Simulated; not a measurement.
# SnF2N2H4, a composed functional: a self-consistent calculation at fixed positions

Program: an electronic-structure code (development build), plane waves with its own PAW datasets. The cell is strained, with displaced atoms. It was generated, and needn't be a real material.

## Input

Lengths are in Å, energies in eV and positions fractional. Keys for the starting density, mixing and convergence are left out.

```yaml
crystal:
  lattice:
    - [0.001091, 3.203181, 0.003694]
    - [5.281579, -1.599794, 0.007537]
    - [1.340194, -0.005059, -4.774091]
  atoms:
    - { symbol: Sn, position: [0.994387, 0.0097, 0.001755] }
    - { symbol: F, position: [0.866282, 0.77107, 0.759037] }
    - { symbol: F, position: [0.122317, 0.222012, 0.241164] }
    - { symbol: "N", position: [0.603298, 0.208497, 0.771956] }
    - { symbol: "N", position: [0.410158, 0.80455, 0.214321] }
    - { symbol: H, position: [0.626888, 0.2285, 0.569815] }
    - { symbol: H, position: [0.392684, 0.785926, 0.419041] }
    - { symbol: H, position: [0.680725, 0.404995, 0.765999] }
    - { symbol: H, position: [0.301083, 0.616369, 0.207033] }
kpoints:
  mp_grid: { grid: [6, 4, 4], shift: [0.5, 0.5, 0.0] }
magnetization:
  spin_polarized: false
scf:
  occupations: { method: fermi_dirac, width: 0.0218 }
  lower_state_search: "off"
hamiltonian:
  pseudopotentials: { kind: paw }
  xc: { exchange: pbe, correlation: pbe }
basis:
  ecutwfc: 420
```

## Result

- Free energy: -8474.5199 eV per cell, -941.6133 eV per atom (its zero depends on the PAW datasets)
- Energy extrapolated to zero smearing: -8474.5199 eV per cell
- Valence electrons: 42
- k-points at the start of the run: 48
- Spin: not polarised

Electrons near each atom are the smooth valence density's integral over a sphere (radii in Å: Sn 1.40, F 0.96, N 1.02, H 0.66). The spheres may overlap, only waves up to 11 Å⁻¹ are summed, and the values aren't ionic charges.

| Atom | Electrons |
|---|---|
| Sn 1 | 13.28 |
| F 2 | 6.75 |
| F 3 | 6.80 |
| N 4 | 5.47 |
| N 5 | 5.51 |
| H 6 | 1.03 |
| H 7 | 1.00 |
| H 8 | 0.93 |
| H 9 | 0.98 |

Long-wave Fourier components of the smooth valence density, as its integral over the cell times exp(-iG·r), in electrons:

| h k l | d, Å | Re | Im |
|---|---|---|---|
| 0 1 0 | 5.088 | 14.8 | -0.65 |
| 0 0 1 | 4.777 | 12.0 | -0.04 |
| 0 1 1 | 4.070 | 7.12 | -0.94 |
| 0 1 -1 | 3.092 | 11.4 | 0.57 |
| 1 0 0 | 3.057 | 8.83 | 0.83 |
| 1 -1 0 | 3.054 | 10.4 | 0.89 |
| 1 -1 -1 | 2.676 | -3.50 | 0.86 |
| 1 0 1 | 2.671 | -4.83 | -0.20 |
| 0 2 1 | 2.547 | 6.06 | -1.19 |
| 0 2 0 | 2.544 | -8.23 | -0.80 |
| 1 0 -1 | 2.487 | 18.3 | 0.26 |
| 1 -1 1 | 2.482 | 17.3 | 0.95 |
| 0 1 2 | 2.427 | 4.74 | -0.53 |
| 0 0 2 | 2.388 | -8.44 | -0.70 |

This state isn't known to be the ground state.
